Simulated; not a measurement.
# Rb2NaTeF6, HSE06: a self-consistent calculation at fixed positions

Program: an electronic-structure code (development build), plane waves with its own PAW datasets. The cell is a crystal's, with a point defect. It was generated, and needn't be a real material.

## Input

Lengths are in Å, energies in eV and positions fractional. Keys for the starting density, mixing and convergence are left out.

```yaml
crystal:
  lattice:
    - [0.005772, 4.322039, 4.30954]
    - [4.325769, 0.012032, 4.30328]
    - [4.321274, 4.311283, 0.016527]
  atoms:
    - { symbol: Rb, position: [0.267618, 0.265272, 0.214071] }
    - { symbol: Rb, position: [0.70805, 0.762003, 0.752463] }
    - { symbol: Na, position: [0.503217, 0.440309, 0.519373] }
    - { symbol: Te, position: [0.987599, 0.02163, 0.999386] }
    - { symbol: F, position: [0.751433, 0.228636, 0.265703] }
    - { symbol: F, position: [0.227386, 0.76558, 0.235543] }
    - { symbol: F, position: [0.224181, 0.792833, 0.775168] }
    - { symbol: F, position: [0.779415, 0.231005, 0.761517] }
    - { symbol: F, position: [0.213851, 0.260526, 0.742235] }
    - { symbol: F, position: [0.77939, 0.744029, 0.264733] }
kpoints:
  mp_grid: { grid: [2, 2, 2], shift: [0, 0, 0] }
magnetization:
  spin_polarized: false
scf:
  occupations: { method: fermi_dirac }
hamiltonian:
  pseudopotentials: { kind: paw }
  xc: hse06
basis:
  ecutwfc: 420
```

## Result

The hybrid ran on the mesh above. Its free energy and density were then corrected to a 4×4×4 mesh, by adding the change that a PBE run showed between the two meshes.

- Free energy: -19862.3376 eV per cell, -1986.2338 eV per atom (its zero depends on the PAW datasets)
- Valence electrons: 85
- k-points at the start of the run: 8
- Spin: not polarised

Electrons near each atom are the smooth valence density's integral over a sphere (radii in Å: Rb 1.40, Na 1.40, Te 1.40, F 0.96). The spheres may overlap, only waves up to 11 Å⁻¹ are summed, and the values aren't ionic charges.

| Atom | Electrons |
|---|---|
| Rb 1 | 7.47 |
| Rb 2 | 7.48 |
| Na 3 | 8.63 |
| Te 4 | 14.65 |
| F 5 | 6.80 |
| F 6 | 6.77 |
| F 7 | 6.80 |
| F 8 | 6.82 |
| F 9 | 6.81 |
| F 10 | 6.76 |

Long-wave Fourier components of the smooth valence density, as its integral over the cell times exp(-iG·r), in electrons:

| h k l | d, Å | Re | Im |
|---|---|---|---|
| 1 1 1 | 4.990 | 12.4 | -2.71 |
| 1 0 0 | 4.981 | 8.16 | 1.09 |
| 0 1 0 | 4.971 | 8.34 | -4.62 |
| 0 0 1 | 4.964 | 6.84 | 0.95 |
| 0 1 1 | 4.321 | 20.4 | 2.26 |
| 1 0 1 | 4.311 | 20.1 | -2.78 |
| 1 1 0 | 4.298 | 19.7 | 1.94 |
| 1 1 2 | 3.052 | 13.5 | 4.15 |
| 2 1 1 | 3.052 | 14.2 | 2.75 |
| 1 -1 0 | 3.051 | 13.1 | -0.02 |
| 1 2 1 | 3.051 | 13.0 | 4.52 |
| 1 0 -1 | 3.043 | 13.3 | -1.90 |
| 0 1 -1 | 3.036 | 12.5 | 0.88 |
| 1 2 2 | 2.607 | 2.72 | -3.40 |

This state isn't known to be the ground state.
